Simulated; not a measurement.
# HfC4H12, r2SCAN: a self-consistent calculation at fixed positions

Program: an electronic-structure code (development build), plane waves with its own PAW datasets. The system is an isolated atom, molecule or cluster in a periodic box.

## Input

Lengths are in Å, energies in eV and positions fractional. Keys for the starting density, mixing and convergence are left out.

```yaml
crystal:
  lattice:
    - [15.182953, 0.0, 0.0]
    - [0.0, 15.182953, 0.0]
    - [0.0, 0.0, 15.182953]
  atoms:
    - { symbol: Hf, position: [0.5, 0.5, 0.5] }
    - { symbol: C, position: [0.588613525, 0.588613525, 0.588613525] }
    - { symbol: H, position: [0.574624824, 0.574624824, 0.657625018] }
    - { symbol: H, position: [0.657625018, 0.574624824, 0.574624824] }
    - { symbol: H, position: [0.574624824, 0.657625018, 0.574624824] }
    - { symbol: C, position: [0.588613525, 0.411386475, 0.411386475] }
    - { symbol: H, position: [0.629958287, 0.370041713, 0.453041907] }
    - { symbol: H, position: [0.546958093, 0.370041713, 0.370041713] }
    - { symbol: H, position: [0.629958287, 0.453041907, 0.370041713] }
    - { symbol: C, position: [0.411386475, 0.588613525, 0.411386475] }
    - { symbol: H, position: [0.370041713, 0.629958287, 0.453041907] }
    - { symbol: H, position: [0.453041907, 0.629958287, 0.370041713] }
    - { symbol: H, position: [0.370041713, 0.546958093, 0.370041713] }
    - { symbol: C, position: [0.411386475, 0.411386475, 0.588613525] }
    - { symbol: H, position: [0.425375176, 0.425375176, 0.657625018] }
    - { symbol: H, position: [0.342374982, 0.425375176, 0.574624824] }
    - { symbol: H, position: [0.425375176, 0.342374982, 0.574624824] }
kpoints:
  mp_grid: { grid: [1, 1, 1], shift: [0.0, 0.0, 0.0] }
magnetization:
  spin_polarized: false
scf:
  occupations: { method: methfessel_paxton, width: 0.0249 }
  lower_state_search: "off"
hamiltonian:
  pseudopotentials: { kind: paw }
  xc: r2scan
basis:
  ecutwfc: 500
```

## Result

- Free energy: -16932.5517 eV per cell, -996.0325 eV per atom (its zero depends on the PAW datasets)
- Energy extrapolated to zero smearing: -16932.5517 eV per cell
- Valence electrons: 54
- k-points at the start of the run: 1
- Spin: not polarised

Electrons near each atom are the smooth valence density's integral over a sphere (radii in Å: Hf 1.40, C 1.06, H 0.66). The spheres may overlap, only waves up to 11 Å⁻¹ are summed, and the values aren't ionic charges.

| Atom | Electrons |
|---|---|
| Hf 1 | 23.83 |
| C 2 | 4.43 |
| H 3 | 0.87 |
| H 4 | 0.87 |
| H 5 | 0.87 |
| C 6 | 4.42 |
| H 7 | 0.87 |
| H 8 | 0.87 |
| H 9 | 0.87 |
| C 10 | 4.42 |
| H 11 | 0.87 |
| H 12 | 0.87 |
| H 13 | 0.87 |
| C 14 | 4.43 |
| H 15 | 0.87 |
| H 16 | 0.87 |
| H 17 | 0.87 |

Long-wave Fourier components of the smooth valence density, as its integral over the cell times exp(-iG·r), in electrons:

| h k l | d, Å | Re | Im |
|---|---|---|---|
| 0 0 1 | 15.183 | -47.9 | -0.01 |
| 0 1 0 | 15.183 | -47.9 | 0.00 |
| 1 0 0 | 15.183 | -47.9 | 0.00 |
| 0 1 1 | 10.736 | 42.9 | 0.00 |
| 0 1 -1 | 10.736 | 42.9 | 0.00 |
| 1 0 1 | 10.736 | 42.9 | 0.00 |
| 1 0 -1 | 10.736 | 42.9 | 0.00 |
| 1 1 0 | 10.736 | 42.9 | 0.00 |
| 1 -1 0 | 10.736 | 42.9 | 0.00 |
| 1 1 1 | 8.766 | -38.8 | -4.17 |
| 1 1 -1 | 8.766 | -38.8 | 4.17 |
| 1 -1 1 | 8.766 | -38.7 | 4.22 |
| 1 -1 -1 | 8.766 | -38.7 | -4.22 |
| 0 0 2 | 7.591 | 33.3 | 0.04 |

This state isn't known to be the ground state.
